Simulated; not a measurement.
# YNi2Si2, a composed functional: a self-consistent calculation at fixed positions

Program: an electronic-structure code (development build), plane waves with its own PAW datasets. The cell is a known structure type with other elements put in, at an estimated volume. It was generated, and needn't be a real material.

## Input

Lengths are in Å, energies in eV and positions fractional. Keys for the starting density, mixing and convergence are left out.

```yaml
crystal:
  lattice:
    - [0.0, 3.963113, 0.0]
    - [3.963113, 0.0, 0.0]
    - [1.981556, 1.981556, -4.714467]
  atoms:
    - { symbol: "Y", position: [0.0, 0.0, 0.0], spin: 0.0 }
    - { symbol: Ni, position: [0.75, 0.25, 0.5], spin: 2.0 }
    - { symbol: Ni, position: [0.25, 0.75, 0.5], spin: 2.0 }
    - { symbol: Si, position: [0.371, 0.371, 0.258], spin: 0.0 }
    - { symbol: Si, position: [0.629, 0.629, 0.742], spin: 0.0 }
kpoints:
  mp_grid: { grid: [3, 3, 2], shift: [0, 0, 0] }
magnetization:
  spin_polarized: true
scf:
  occupations: { method: fermi_dirac }
hamiltonian:
  pseudopotentials: { kind: paw }
  xc:
    exchange: pbe
    correlation: pbe
    exx: { coeff: 0.159, omega: 0.263 }
basis:
  ecutwfc: 420
```

## Result

The hybrid ran on the mesh above. Its free energy and density were then corrected to a 5×5×4 mesh, by adding the change that a PBE run showed between the two meshes.

- Free energy: -16803.6389 eV per cell, -3360.7278 eV per atom (its zero depends on the PAW datasets)
- Valence electrons: 55
- k-points at the start of the run: 8
- Spin: collinear, with every site's spin moment under 0.01 μB

Electrons near each atom are the smooth valence density's integral over a sphere (radii in Å: Y 1.40, Ni 1.38, Si 1.40). The spheres may overlap, only waves up to 11 Å⁻¹ are summed, and the values aren't ionic charges.

| Atom | Electrons |
|---|---|
| Y 1 | 8.90 |
| Ni 2 | 18.11 |
| Ni 3 | 18.11 |
| Si 4 | 3.77 |
| Si 5 | 3.77 |

Long-wave Fourier components of the smooth valence density, as its integral over the cell times exp(-iG·r), in electrons:

| h k l | d, Å | Re | Im |
|---|---|---|---|
| 0 0 1 | 4.715 | -24.4 | 0.00 |
| 0 1 0 | 3.654 | 4.05 | 0.00 |
| 0 1 1 | 3.654 | 4.06 | 0.00 |
| 1 0 0 | 3.654 | 4.05 | 0.00 |
| 1 0 1 | 3.654 | 4.06 | 0.00 |
| 1 1 1 | 2.802 | -19.9 | 0.00 |
| 1 -1 0 | 2.802 | -19.9 | 0.00 |
| 0 1 2 | 2.463 | 4.78 | 0.00 |
| 0 1 -1 | 2.463 | 4.77 | 0.00 |
| 1 0 2 | 2.463 | 4.78 | 0.00 |
| 1 0 -1 | 2.463 | 4.77 | 0.00 |
| 1 1 0 | 2.409 | 27.9 | 0.00 |
| 1 1 2 | 2.409 | 28.0 | 0.00 |
| 1 -1 1 | 2.409 | 27.9 | 0.00 |

This state isn't known to be the ground state.
